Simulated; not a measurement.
# Eu2Bi4Mg3Se, PBE: a self-consistent calculation at fixed positions

Program: an electronic-structure code (development build), plane waves with its own PAW datasets. The cell is a crystal's, with a point defect. It was generated, and needn't be a real material.

## Input

Lengths are in Å, energies in eV and positions fractional. Keys for the starting density, mixing and convergence are left out.

```yaml
crystal:
  lattice:
    - [6.877597, 3.977196, -0.023599]
    - [-2.373593, 4.117598, -0.029685]
    - [4.630593, -0.123609, 7.61138]
  atoms:
    - { symbol: Eu, position: [0.974229, 0.038188, 0.020272] }
    - { symbol: Eu, position: [0.515394, 0.467836, 0.975992] }
    - { symbol: Bi, position: [0.223198, 0.135705, 0.218989] }
    - { symbol: Bi, position: [0.709663, 0.61271, 0.246961] }
    - { symbol: Bi, position: [0.286732, 0.395335, 0.80316] }
    - { symbol: Bi, position: [0.798848, 0.878509, 0.75951] }
    - { symbol: Mg, position: [0.009917, 0.315822, 0.637675] }
    - { symbol: Mg, position: [0.499646, 0.792425, 0.624174] }
    - { symbol: Se, position: [0.47227, 0.180729, 0.376774] }
    - { symbol: Mg, position: [0.976142, 0.664125, 0.357817] }
kpoints:
  mp_grid: { grid: [3, 4, 3], shift: [0.0, 0.5, 0.0] }
magnetization:
  spin_polarized: false
scf:
  occupations: { method: fermi_dirac }
  lower_state_search: "off"
hamiltonian:
  pseudopotentials: { kind: paw }
  xc: pbe
basis:
  ecutwfc: 420
```

## Result

- Free energy: -78349.0939 eV per cell, -7834.9094 eV per atom (its zero depends on the PAW datasets)
- Energy extrapolated to zero smearing: -78348.1873 eV per cell
- Valence electrons: 140
- k-points at the start of the run: 18
- Spin: not polarised

Electrons near each atom are the smooth valence density's integral over a sphere (radii in Å: Eu 1.40, Bi 1.40, Mg 1.40, Se 1.40). The spheres may overlap, only waves up to 11 Å⁻¹ are summed, and the values aren't ionic charges.

| Atom | Electrons |
|---|---|
| Eu 1 | 14.81 |
| Eu 2 | 14.84 |
| Bi 3 | 12.99 |
| Bi 4 | 13.03 |
| Bi 5 | 13.06 |
| Bi 6 | 13.09 |
| Mg 7 | 8.84 |
| Mg 8 | 8.85 |
| Se 9 | 14.89 |
| Mg 10 | 8.93 |

Long-wave Fourier components of the smooth valence density, as its integral over the cell times exp(-iG·r), in electrons:

| h k l | d, Å | Re | Im |
|---|---|---|---|
| 0 0 1 | 7.608 | 9.14 | -4.25 |
| 1 0 0 | 7.060 | -5.77 | 1.54 |
| 1 0 1 | 7.026 | 4.28 | 1.19 |
| 0 1 -1 | 4.553 | 3.02 | -1.32 |
| 0 1 0 | 4.520 | -1.82 | -10.5 |
| 1 0 -1 | 4.287 | 4.83 | -1.88 |
| 1 0 2 | 4.264 | -1.29 | -13.1 |
| 1 1 0 | 4.081 | -14.2 | 3.69 |
| 1 -1 1 | 4.076 | -11.8 | 6.63 |
| 2 0 1 | 3.972 | -18.8 | -2.32 |
| 0 0 2 | 3.804 | -16.9 | 8.32 |
| 1 1 -1 | 3.617 | 41.7 | -6.09 |
| 1 -1 2 | 3.605 | 20.4 | 3.50 |
| 1 -1 0 | 3.581 | 41.3 | -2.95 |

This state isn't known to be the ground state.
